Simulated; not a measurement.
# NbF6Eu2, PBE +U: a self-consistent calculation at fixed positions

Program: an electronic-structure code (development build), plane waves with its own PAW datasets. The cell is a slab in vacuum. It was generated, and needn't be a real material.

## Input

Lengths are in Å, energies in eV and positions fractional. Keys for the starting density, mixing and convergence are left out.

```yaml
crystal:
  lattice:
    - [5.229818, 0.0, 0.0]
    - [-0.004216, -5.695155, 0.0]
    - [0.0, 0.0, 20.59758814]
  atoms:
    - { symbol: Nb, position: [0.010429, 0.074336, 0.4198085], spin: 1.0 }
    - { symbol: F, position: [0.26252, 0.936132, 0.49486894] }
    - { symbol: F, position: [0.257605, 0.426251, 0.41728517] }
    - { symbol: F, position: [0.269812, 0.421314, 0.5851446] }
    - { symbol: F, position: [0.754639, 0.753546, 0.41266968] }
    - { symbol: F, position: [0.739328, 0.78391, 0.58733033] }
    - { symbol: F, position: [0.74738, 0.252109, 0.50480311] }
    - { symbol: Eu, position: [0.510739, 0.572135, 0.50109045], spin: 7.0 }
    - { symbol: Eu, position: [0.5025, 0.087331, 0.57853532], spin: 7.0 }
kpoints:
  mp_grid: { grid: [4, 3, 1], shift: [0.0, 0.0, 0.0] }
magnetization:
  spin_polarized: true
scf:
  occupations: { method: cold, width: 0.0107 }
hamiltonian:
  pseudopotentials: { kind: paw }
  xc: pbe
  hubbard:
    sites: [{ species: Eu, l: f, u_eff: 4.07 }]
    projectors: all-electron-ortho-atomic
efield:
  axis: 3
  dipole_correction: true
  amplitude: 0.275
basis:
  ecutwfc: 420
```

## Result

- Free energy: -26941.5839 eV per cell, -2993.5093 eV per atom (its zero depends on the PAW datasets)
- Energy extrapolated to zero smearing: -26941.5839 eV per cell
- Valence electrons: 89
- k-points at the start of the run: 7
- Spin: collinear
- Total spin moment of the cell: about 17.0 μB

Electrons near each atom are the smooth valence density's integral over a sphere (radii in Å: Nb 1.40, F 0.96, Eu 1.40). The spheres may overlap, only waves up to 11 Å⁻¹ are summed, and the values aren't ionic charges. The spin moments are the program's own, from other spheres that don't overlap.

| Atom | Electrons | Spin moment, μB |
|---|---|---|
| Nb 1 | 11.00 | 1.56 |
| F 2 | 6.73 | 0.02 |
| F 3 | 6.67 | 0.02 |
| F 4 | 6.71 | -0.01 |
| F 5 | 6.66 | 0.02 |
| F 6 | 6.72 | -0.01 |
| F 7 | 6.75 | 0.00 |
| Eu 8 | 14.98 | 6.52 |
| Eu 9 | 15.11 | 6.52 |

Long-wave Fourier components of the smooth valence density, as its integral over the cell times exp(-iG·r), in electrons:

| h k l | d, Å | Re | Im |
|---|---|---|---|
| 0 0 1 | 20.598 | -80.5 | 1.86 |
| 0 0 2 | 10.299 | 58.1 | -3.32 |
| 0 0 3 | 6.866 | -29.1 | 4.00 |
| 0 1 0 | 5.695 | 4.03 | -2.68 |
| 0 1 1 | 5.489 | -1.31 | 3.83 |
| 0 1 -1 | 5.489 | -4.47 | 0.85 |
| 1 0 0 | 5.230 | -19.1 | 0.47 |
| 0 0 4 | 5.149 | 2.39 | -3.70 |
| 1 0 1 | 5.069 | 17.6 | -12.1 |
| 1 0 -1 | 5.069 | 19.2 | 11.3 |
| 0 1 2 | 4.984 | -2.93 | -4.03 |
| 0 1 -2 | 4.984 | 2.70 | 1.19 |
| 1 0 2 | 4.663 | -14.8 | 20.1 |
| 1 0 -2 | 4.663 | -17.8 | -19.6 |

This state isn't known to be the ground state.
